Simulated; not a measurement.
# Cs2S6Ti2, PBEsol +U: a self-consistent calculation at fixed positions

Program: an electronic-structure code (development build), plane waves with its own PAW datasets. The cell is a known structure type with other elements put in, at an estimated volume. It was generated, and needn't be a real material.

## Input

Lengths are in Å, energies in eV and positions fractional. Keys for the starting density, mixing and convergence are left out.

```yaml
crystal:
  lattice:
    - [7.00813358, 0.0, 0.0]
    - [-3.50406729, 6.06922174, 0.0]
    - [0.0, 0.0, 5.99186096]
  atoms:
    - { symbol: Cs, position: [0.6667, 0.3333, 0.25] }
    - { symbol: Cs, position: [0.3334, 0.6667, 0.75] }
    - { symbol: S, position: [0.1667, 0.8333, 0.25] }
    - { symbol: S, position: [0.3334, 0.1667, 0.75] }
    - { symbol: S, position: [0.1667, 0.3334, 0.25] }
    - { symbol: S, position: [0.8333, 0.1667, 0.75] }
    - { symbol: S, position: [0.6666, 0.8333, 0.25] }
    - { symbol: S, position: [0.8333, 0.6666, 0.75] }
    - { symbol: Ti, position: [0.0, 0.0, 0.5] }
    - { symbol: Ti, position: [0.0, 0.0, 0.0] }
kpoints:
  mp_grid: { grid: [3, 3, 3], shift: [0.0, 0.0, 0.0] }
magnetization:
  spin_polarized: true
scf:
  occupations: { method: gaussian, width: 0.1964 }
hamiltonian:
  pseudopotentials: { kind: paw }
  xc: pbesol
  hubbard:
    projectors: all-electron-ortho-atomic
    sites:
      - { species: Ti, l: d, u_eff: 4.29 }
      - { species: S, l: p, u_eff: 0.0 }
    v: [{ species: [Ti, S], l: [d, p], v: 1.52, r_cut: 3.021 }]
total_charge: -1
basis:
  ecutwfc: 420
```

## Result

- Free energy: -21430.6773 eV per cell, -2143.0677 eV per atom (its zero depends on the PAW datasets)
- Energy extrapolated to zero smearing: -21430.6134 eV per cell
- Valence electrons: 79
- k-points at the start of the run: 8
- Spin: collinear, with every site's spin moment under 0.01 μB

Electrons near each atom are the smooth valence density's integral over a sphere (radii in Å: Cs 1.40, S 1.32, Ti 1.40). The spheres may overlap, only waves up to 11 Å⁻¹ are summed, and the values aren't ionic charges.

| Atom | Electrons |
|---|---|
| Cs 1 | 6.72 |
| Cs 2 | 6.72 |
| S 3 | 5.27 |
| S 4 | 5.27 |
| S 5 | 5.27 |
| S 6 | 5.27 |
| S 7 | 5.27 |
| S 8 | 5.27 |
| Ti 9 | 10.86 |
| Ti 10 | 10.86 |

Long-wave Fourier components of the smooth valence density, as its integral over the cell times exp(-iG·r), in electrons:

| h k l | d, Å | Re | Im |
|---|---|---|---|
| 0 1 0 | 6.069 | 18.9 | 0.00 |
| 1 0 0 | 6.069 | 18.8 | 0.00 |
| 1 -1 0 | 6.069 | 18.8 | 0.00 |
| 0 1 1 | 4.264 | -1.74 | 0.00 |
| 0 1 -1 | 4.264 | 1.74 | 0.00 |
| 1 0 1 | 4.264 | 1.73 | 0.00 |
| 1 0 -1 | 4.264 | -1.73 | 0.00 |
| 1 -1 1 | 4.264 | -1.73 | 0.00 |
| 1 -1 -1 | 4.264 | 1.73 | 0.00 |
| 1 1 0 | 3.504 | 17.1 | 0.00 |
| 1 -2 0 | 3.504 | 17.1 | 0.00 |
| 2 -1 0 | 3.504 | 17.1 | 0.00 |
| 0 2 0 | 3.035 | 3.39 | 0.00 |
| 2 0 0 | 3.035 | 3.39 | 0.00 |

This state isn't known to be the ground state.
